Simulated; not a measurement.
# O6Co2Ba2, r2SCAN +U: a self-consistent calculation at fixed positions

Program: an electronic-structure code (development build), plane waves with its own PAW datasets. The cell is a slab in vacuum. It was generated, and needn't be a real material.

## Input

Lengths are in Å, energies in eV and positions fractional. Keys for the starting density, mixing and convergence are left out.

```yaml
crystal:
  lattice:
    - [5.534753, 0.0, 0.0]
    - [2.668468, 4.797705, 0.0]
    - [0.0, 0.0, 20.40800853]
  atoms:
    - { symbol: O, position: [0.288519, 0.861466, 0.46148428] }
    - { symbol: O, position: [0.866358, 0.83639, 0.45759598] }
    - { symbol: O, position: [0.856622, 0.303328, 0.46527397] }
    - { symbol: Co, position: [0.994394, 0.984286, 0.41650316], spin: 3.0 }
    - { symbol: Co, position: [0.019061, 0.968713, 0.51934054], spin: 3.0 }
    - { symbol: Ba, position: [0.353269, 0.319204, 0.46116227] }
    - { symbol: Ba, position: [0.687352, 0.654539, 0.57929122] }
    - { symbol: O, position: [0.715551, 0.139849, 0.57853718] }
    - { symbol: O, position: [0.155603, 0.139433, 0.57971923] }
    - { symbol: O, position: [0.160645, 0.688709, 0.58349684] }
kpoints:
  mp_grid: { grid: [4, 4, 1], shift: [0.5, 0.5, 0.0] }
magnetization:
  spin_polarized: true
scf:
  occupations: { method: fermi_dirac }
hamiltonian:
  pseudopotentials: { kind: paw }
  xc: r2scan
  hubbard: { projectors: atomic, sites: [{ species: Co, l: d, u_eff: 2.45 }] }
efield:
  axis: 3
  dipole_correction: true
basis:
  ecutwfc: 500
```

## Result

- Free energy: -25596.5282 eV per cell, -2559.6528 eV per atom (its zero depends on the PAW datasets)
- Energy extrapolated to zero smearing: -25596.4790 eV per cell
- Valence electrons: 90
- k-points at the start of the run: 8
- Spin: collinear
- Total spin moment of the cell: about 5.6 μB

Electrons near each atom are the smooth valence density's integral over a sphere (radii in Å: O 0.95, Co 1.39, Ba 1.40). The spheres may overlap, only waves up to 11 Å⁻¹ are summed, and the values aren't ionic charges. The spin moments are the program's own, from other spheres that don't overlap.

| Atom | Electrons | Spin moment, μB |
|---|---|---|
| O 1 | 5.84 | 0.15 |
| O 2 | 5.94 | 0.10 |
| O 3 | 5.68 | 0.12 |
| Co 4 | 18.97 | 1.74 |
| Co 5 | 18.55 | 0.78 |
| Ba 6 | 7.36 | 0.01 |
| Ba 7 | 7.35 | 0.00 |
| O 8 | 5.49 | 0.52 |
| O 9 | 5.46 | 0.58 |
| O 10 | 5.47 | 0.57 |

Long-wave Fourier components of the smooth valence density, as its integral over the cell times exp(-iG·r), in electrons:

| h k l | d, Å | Re | Im |
|---|---|---|---|
| 0 0 1 | 20.408 | -82.4 | 0.38 |
| 0 0 2 | 10.204 | 62.0 | 0.11 |
| 0 0 3 | 6.803 | -34.9 | -1.82 |
| 0 0 4 | 5.102 | 8.71 | 4.36 |
| 1 0 0 | 4.837 | 33.7 | -1.14 |
| 0 1 0 | 4.798 | 32.4 | 4.18 |
| 1 1 0 | 4.751 | 32.5 | 3.00 |
| 1 0 1 | 4.707 | -31.7 | -3.54 |
| 1 0 -1 | 4.707 | -30.5 | 6.08 |
| 0 1 1 | 4.670 | -30.5 | -9.08 |
| 0 1 -1 | 4.670 | -29.3 | 1.72 |
| 1 1 1 | 4.628 | -28.0 | -7.61 |
| 1 1 -1 | 4.628 | -32.0 | 2.17 |
| 1 0 2 | 4.371 | 24.9 | 6.30 |

This state isn't known to be the ground state.
